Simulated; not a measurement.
# Fe4YF, r2SCAN +U: a self-consistent calculation at fixed positions

Program: an electronic-structure code (development build), plane waves with its own PAW datasets. The cell is a known structure type with other elements put in, at an estimated volume. It was generated, and needn't be a real material.

## Input

Lengths are in Å, energies in eV and positions fractional. Keys for the starting density, mixing and convergence are left out.

```yaml
crystal:
  lattice:
    - [3.9050682, 0.0, 0.0]
    - [-1.9525341, 3.38188988, 0.0]
    - [0.0, 0.0, 6.2161939]
  atoms:
    - { symbol: Fe, position: [0.6667, 0.3333, 0.22249] }
    - { symbol: Fe, position: [0.6666, 0.3333, 0.77751] }
    - { symbol: Fe, position: [0.3333, 0.6667, 0.30839] }
    - { symbol: Fe, position: [0.3334, 0.6667, 0.69161] }
    - { symbol: "Y", position: [0.0, 0.0, 0.0] }
    - { symbol: F, position: [0.0, 0.0, 0.5] }
kpoints:
  mp_grid: { grid: [5, 5, 3], shift: [0.0, 0.0, 0.0] }
magnetization:
  spin_polarized: true
scf:
  occupations: { method: fermi_dirac }
hamiltonian:
  pseudopotentials: { kind: paw }
  xc: r2scan
  hubbard:
    projectors: all-electron-ortho-atomic
    sites: [{ species: Fe, l: d, u_eff: 6.96 }]
basis:
  ecutwfc: 500
```

## Result

- Free energy: -22597.5117 eV per cell, -3766.2520 eV per atom (its zero depends on the PAW datasets)
- Energy extrapolated to zero smearing: -22597.4823 eV per cell
- Valence electrons: 82
- k-points at the start of the run: 38 (the crystal's symmetry wasn't imposed)
- Spin: collinear
- Total spin moment of the cell: about 0.0 μB

Electrons near each atom are the smooth valence density's integral over a sphere (radii in Å: Fe 1.40, Y 1.40, F 0.96). The spheres may overlap, only waves up to 11 Å⁻¹ are summed, and the values aren't ionic charges. The spin moments are the program's own, from other spheres that don't overlap.

| Atom | Electrons | Spin moment, μB |
|---|---|---|
| Fe 1 | 15.87 | 2.63 |
| Fe 2 | 15.87 | -2.63 |
| Fe 3 | 15.78 | -2.61 |
| Fe 4 | 15.78 | 2.61 |
| Y 5 | 9.29 | 0.00 |
| F 6 | 6.66 | 0.00 |

Long-wave Fourier components of the smooth valence density, as its integral over the cell times exp(-iG·r), in electrons:

| h k l | d, Å | Re | Im |
|---|---|---|---|
| 0 0 1 | 6.216 | -2.97 | 0.00 |
| 0 1 0 | 3.382 | -12.7 | 0.02 |
| 1 0 0 | 3.382 | -12.8 | -0.02 |
| 1 -1 0 | 3.382 | -12.8 | 0.02 |
| 0 0 2 | 3.108 | -28.4 | 0.00 |
| 0 1 1 | 2.971 | 1.83 | -10.5 |
| 0 1 -1 | 2.971 | 1.83 | -10.5 |
| 1 0 1 | 2.971 | 1.83 | 10.5 |
| 1 0 -1 | 2.971 | 1.83 | 10.5 |
| 1 -1 1 | 2.971 | 1.83 | -10.5 |
| 1 -1 -1 | 2.971 | 1.83 | -10.5 |
| 0 1 2 | 2.288 | 24.4 | 3.18 |
| 0 1 -2 | 2.288 | 24.4 | 3.18 |
| 1 0 2 | 2.288 | 24.4 | -3.18 |

This state isn't known to be the ground state.
